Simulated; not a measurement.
# Sb3CrHf2, PBE +U with spin-orbit coupling: a self-consistent calculation at fixed positions

Program: an electronic-structure code (development build), plane waves with its own PAW datasets. The cell is a known structure type with other elements put in, at an estimated volume. It was generated, and needn't be a real material.

## Input

Lengths are in Å, energies in eV and positions fractional. Keys for the starting density, mixing and convergence are left out.

```yaml
crystal:
  lattice:
    - [3.878834, 0.0, 0.0]
    - [0.0, 3.878834, 0.0]
    - [0.0, 0.0, 8.500973]
  atoms:
    - { symbol: Sb, position: [0.5, 0.5, 0.0] }
    - { symbol: Cr, position: [0.0, 0.0, 0.0], spin: 3, spin_axis: [0.5812, -0.56299, -0.58758] }
    - { symbol: Hf, position: [0.0, 0.5, 0.734] }
    - { symbol: Hf, position: [0.5, 0.0, 0.266] }
    - { symbol: Sb, position: [0.0, 0.5, 0.382] }
    - { symbol: Sb, position: [0.5, 0.0, 0.618] }
kpoints:
  mp_grid: { grid: [5, 5, 2], shift: [0.5, 0.5, 0.0] }
magnetization:
  noncollinear: true
  spin_orbit: true
scf:
  occupations: { method: methfessel_paxton, width: 0.0192 }
hamiltonian:
  pseudopotentials: { kind: paw_fr }
  xc: pbe
  hubbard:
    projectors: all-electron-ortho-atomic
    sites: [{ species: Cr, l: d, u: 3.3, j: 0.55 }]
basis:
  ecutwfc: 420
```

## Result

- Free energy: -54318.2456 eV per cell, -9053.0409 eV per atom (its zero depends on the PAW datasets)
- Energy extrapolated to zero smearing: -54318.2455 eV per cell
- Valence electrons: 111
- k-points at the start of the run: 50
- Spin: spinor wavefunctions
- Total spin moment of the cell: about (4.4, 0.0, 0.0) μB

Electrons near each atom are the smooth valence density's integral over a sphere (radii in Å: Sb 1.40, Cr 1.40, Hf 1.40). The spheres may overlap, only waves up to 11 Å⁻¹ are summed, and the values aren't ionic charges. The spin moments are the program's own, under a smooth weight round each atom that overlaps its neighbours', so an atom can show some of a neighbour's spin and they needn't add up to the total.

| Atom | Electrons | Spin moment (x, y, z), μB |
|---|---|---|
| Sb 1 | 13.42 | -0.01, 0.00, 0.00 |
| Cr 2 | 13.29 | 3.51, 0.02, -0.01 |
| Hf 3 | 24.02 | 0.04, 0.00, 0.00 |
| Hf 4 | 24.02 | 0.04, 0.00, 0.00 |
| Sb 5 | 13.31 | 0.01, 0.00, 0.00 |
| Sb 6 | 13.31 | 0.01, 0.00, 0.00 |

Eigenvalues of the Hubbard occupation matrices (spin and orbital together):

- Cr 2 3d: 0.05 0.05 0.06 0.09 0.16 0.83 0.91 0.93 0.93 0.96

Long-wave Fourier components of the smooth valence density, as its integral over the cell times exp(-iG·r), in electrons:

| h k l | d, Å | Re | Im |
|---|---|---|---|
| 0 0 1 | 8.501 | 1.68 | 0.00 |
| 0 0 2 | 4.250 | -16.4 | 0.00 |
| 0 1 0 | 3.879 | 0.12 | 0.00 |
| 1 0 0 | 3.879 | 0.12 | 0.00 |
| 0 1 1 | 3.529 | 0.28 | -24.4 |
| 0 1 -1 | 3.529 | 0.28 | 24.4 |
| 1 0 1 | 3.529 | 0.28 | 24.4 |
| 1 0 -1 | 3.529 | 0.28 | -24.4 |
| 0 1 2 | 2.865 | 0.58 | -10.3 |
| 0 1 -2 | 2.865 | 0.58 | 10.3 |
| 1 0 2 | 2.865 | 0.58 | 10.3 |
| 1 0 -2 | 2.865 | 0.58 | -10.3 |
| 0 0 3 | 2.834 | 37.9 | 0.00 |
| 1 1 0 | 2.743 | -31.9 | 0.00 |

This state isn't known to be the ground state.
